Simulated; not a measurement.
# O6W2, PBEsol: a self-consistent calculation at fixed positions

Program: an electronic-structure code (development build), plane waves with its own PAW datasets. The cell is strained, with displaced atoms. It was generated, and needn't be a real material.

## Input

Lengths are in Å, energies in eV and positions fractional. Keys for the starting density, mixing and convergence are left out.

```yaml
crystal:
  lattice:
    - [5.66829882, 0.0192252, -0.02307607]
    - [0.0192252, 5.60563344, -0.03368301]
    - [-0.01554874, -0.02269573, 3.80093284]
  atoms:
    - { symbol: O, position: [0.27953454, 0.24946049, 0.48529226] }
    - { symbol: O, position: [0.75366338, 0.74202651, 0.52223126] }
    - { symbol: W, position: [0.26927637, 0.24178934, 0.92832064] }
    - { symbol: W, position: [0.7654215, 0.7345263, 0.10118356] }
    - { symbol: O, position: [0.01189133, 0.00034353, 0.02387641] }
    - { symbol: O, position: [0.50548081, 0.00749793, 0.98907726] }
    - { symbol: O, position: [0.50534504, 0.4810233, 0.02347005] }
    - { symbol: O, position: [0.00289095, 0.50618733, 0.98384756] }
kpoints:
  mp_grid: { grid: [3, 3, 5], shift: [0.5, 0.5, 0.0] }
magnetization:
  spin_polarized: false
scf:
  occupations: { method: gaussian, width: 0.0142 }
  lower_state_search: "off"
hamiltonian:
  pseudopotentials: { kind: paw }
  xc: pbesol
basis:
  ecutwfc: 420
```

## Result

- Free energy: -23878.0718 eV per cell, -2984.7590 eV per atom (its zero depends on the PAW datasets)
- Energy extrapolated to zero smearing: -23878.0718 eV per cell
- Valence electrons: 64
- k-points at the start of the run: 23
- Spin: not polarised

Electrons near each atom are the smooth valence density's integral over a sphere (radii in Å: O 0.95, W 1.40). The spheres may overlap, only waves up to 11 Å⁻¹ are summed, and the values aren't ionic charges.

| Atom | Electrons |
|---|---|
| O 1 | 5.88 |
| O 2 | 5.99 |
| W 3 | 13.48 |
| W 4 | 13.53 |
| O 5 | 5.61 |
| O 6 | 5.67 |
| O 7 | 5.67 |
| O 8 | 5.66 |

Long-wave Fourier components of the smooth valence density, as its integral over the cell times exp(-iG·r), in electrons:

| h k l | d, Å | Re | Im |
|---|---|---|---|
| 1 0 0 | 5.668 | -1.17 | -0.06 |
| 0 1 0 | 5.605 | -0.69 | -0.82 |
| 1 1 0 | 3.999 | -28.1 | 2.19 |
| 1 -1 0 | 3.972 | 27.7 | -6.02 |
| 0 0 1 | 3.801 | 25.0 | -1.79 |
| 1 0 -1 | 3.169 | -6.18 | -0.21 |
| 0 1 -1 | 3.163 | -6.59 | -1.67 |
| 1 0 1 | 3.145 | 7.09 | -1.44 |
| 0 1 1 | 3.128 | 6.55 | -0.84 |
| 2 0 0 | 2.834 | -4.14 | 3.36 |
| 0 2 0 | 2.803 | -4.58 | -2.21 |
| 1 1 -1 | 2.775 | -2.58 | 1.49 |
| 1 -1 1 | 2.750 | 1.95 | -4.79 |
| 1 -1 -1 | 2.742 | 2.73 | 0.69 |

This state isn't known to be the ground state.
